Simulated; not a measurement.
# F4P2N2, a composed functional: a self-consistent calculation at fixed positions

Program: an electronic-structure code (development build), plane waves with its own PAW datasets. The cell is strained, with displaced atoms. It was generated, and needn't be a real material.

## Input

Lengths are in Å, energies in eV and positions fractional. Keys for the starting density, mixing and convergence are left out.

```yaml
crystal:
  lattice:
    - [4.378667, 2.706479, 0.009526]
    - [4.372355, -2.696282, -0.00868]
    - [-0.000473, -0.016446, -4.906969]
  atoms:
    - { symbol: F, position: [0.434108, 0.823502, 0.859014] }
    - { symbol: F, position: [0.568298, 0.170815, 0.420534] }
    - { symbol: F, position: [0.197999, 0.553064, 0.956286] }
    - { symbol: F, position: [0.85198, 0.38403, 0.474932] }
    - { symbol: P, position: [0.128268, 0.886394, 0.006069] }
    - { symbol: P, position: [0.830529, 0.122914, 0.505828] }
    - { symbol: "N", position: [0.900559, 0.097152, 0.773904] }
    - { symbol: "N", position: [0.070426, 0.927269, 0.285215] }
kpoints:
  mp_grid: { grid: [4, 4, 4], shift: [0.0, 0.0, 0.0] }
magnetization:
  spin_polarized: false
scf:
  occupations: { method: fermi_dirac, width: 0.0411 }
  lower_state_search: "off"
hamiltonian:
  pseudopotentials: { kind: paw }
  xc:
    exchange: { pbe: { weight: 1.0, kappa: 0.938, mu: 0.2251 } }
    correlation: lda
basis:
  ecutwfc: 420
```

## Result

- Free energy: -5600.5017 eV per cell, -700.0627 eV per atom (its zero depends on the PAW datasets)
- Energy extrapolated to zero smearing: -5600.5017 eV per cell
- Valence electrons: 48
- k-points at the start of the run: 36
- Spin: not polarised

Electrons near each atom are the smooth valence density's integral over a sphere (radii in Å: F 0.96, P 1.39, N 1.02). The spheres may overlap, only waves up to 11 Å⁻¹ are summed, and the values aren't ionic charges.

| Atom | Electrons |
|---|---|
| F 1 | 6.79 |
| F 2 | 7.06 |
| F 3 | 6.83 |
| F 4 | 7.03 |
| P 5 | 8.92 |
| P 6 | 12.90 |
| N 7 | 5.74 |
| N 8 | 5.67 |

Long-wave Fourier components of the smooth valence density, as its integral over the cell times exp(-iG·r), in electrons:

| h k l | d, Å | Re | Im |
|---|---|---|---|
| 0 0 1 | 4.907 | -1.96 | 2.77 |
| 1 0 0 | 4.602 | 5.36 | 0.28 |
| 0 1 0 | 4.592 | 6.86 | -2.71 |
| 1 1 0 | 4.375 | 13.9 | 0.62 |
| 1 0 -1 | 3.366 | -1.38 | -13.5 |
| 0 1 1 | 3.362 | -5.45 | 14.7 |
| 1 0 1 | 3.347 | 0.71 | -17.4 |
| 0 1 -1 | 3.344 | 1.41 | 15.3 |
| 1 1 -1 | 3.266 | -5.15 | 1.98 |
| 1 1 1 | 3.265 | 4.05 | 1.93 |
| 1 -1 0 | 2.701 | -13.3 | 3.83 |
| 2 1 0 | 2.569 | 11.8 | -0.17 |
| 1 2 0 | 2.564 | 10.5 | -1.28 |
| 0 0 2 | 2.453 | 6.37 | 14.6 |

This state isn't known to be the ground state.
